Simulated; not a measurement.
# ZnP2K4, PBE: a self-consistent calculation at fixed positions

Program: an electronic-structure code (development build), plane waves with its own PAW datasets. The cell is strained, with displaced atoms. It was generated, and needn't be a real material.

## Input

Lengths are in Å, energies in eV and positions fractional. Keys for the starting density, mixing and convergence are left out.

```yaml
crystal:
  lattice:
    - [5.678331, 0.080907, 0.062469]
    - [-2.769098, 4.824225, 0.082318]
    - [0.049246, -3.041706, 8.678695]
  atoms:
    - { symbol: Zn, position: [0.970107, 0.94067, 0.977343] }
    - { symbol: P, position: [0.054896, 0.138767, 0.243908] }
    - { symbol: P, position: [0.923359, 0.865257, 0.758484] }
    - { symbol: K, position: [0.342914, 0.759056, 0.157461] }
    - { symbol: K, position: [0.647777, 0.254901, 0.822007] }
    - { symbol: K, position: [0.177161, 0.381421, 0.619488] }
    - { symbol: K, position: [0.819761, 0.597036, 0.390902] }
kpoints:
  mp_grid: { grid: [4, 4, 2], shift: [0.0, 0.5, 0.5] }
magnetization:
  spin_polarized: false
scf:
  occupations: { method: fermi_dirac }
  lower_state_search: "off"
hamiltonian:
  pseudopotentials: { kind: paw }
  xc: pbe
basis:
  ecutwfc: 420
```

## Result

- Free energy: -10983.4406 eV per cell, -1569.0629 eV per atom (its zero depends on the PAW datasets)
- Energy extrapolated to zero smearing: -10983.4400 eV per cell
- Valence electrons: 58
- k-points at the start of the run: 16
- Spin: not polarised

Electrons near each atom are the smooth valence density's integral over a sphere (radii in Å: Zn 1.40, P 1.39, K 1.40). The spheres may overlap, only waves up to 11 Å⁻¹ are summed, and the values aren't ionic charges.

| Atom | Electrons |
|---|---|
| Zn 1 | 11.71 |
| P 2 | 4.33 |
| P 3 | 4.79 |
| K 4 | 7.85 |
| K 5 | 7.86 |
| K 6 | 7.84 |
| K 7 | 7.84 |

Long-wave Fourier components of the smooth valence density, as its integral over the cell times exp(-iG·r), in electrons:

| h k l | d, Å | Re | Im |
|---|---|---|---|
| 0 0 1 | 8.746 | 7.49 | 2.44 |
| 1 0 0 | 4.913 | 15.0 | 2.23 |
| 1 -1 0 | 4.766 | 8.51 | -2.36 |
| 0 1 -1 | 4.739 | 6.38 | 3.79 |
| 0 1 0 | 4.626 | 3.75 | 2.94 |
| 1 0 -1 | 4.578 | 6.53 | -0.07 |
| 1 -1 1 | 4.536 | 3.61 | 0.97 |
| 0 0 2 | 4.373 | -2.35 | 1.93 |
| 1 0 1 | 4.039 | -2.21 | 1.76 |
| 1 -1 -1 | 3.905 | 1.39 | -3.51 |
| 0 1 -2 | 3.822 | 1.86 | 3.36 |
| 0 1 1 | 3.650 | 26.2 | 5.26 |
| 1 -1 2 | 3.550 | 26.4 | 1.36 |
| 1 0 -2 | 3.532 | 27.0 | -1.61 |

This state isn't known to be the ground state.
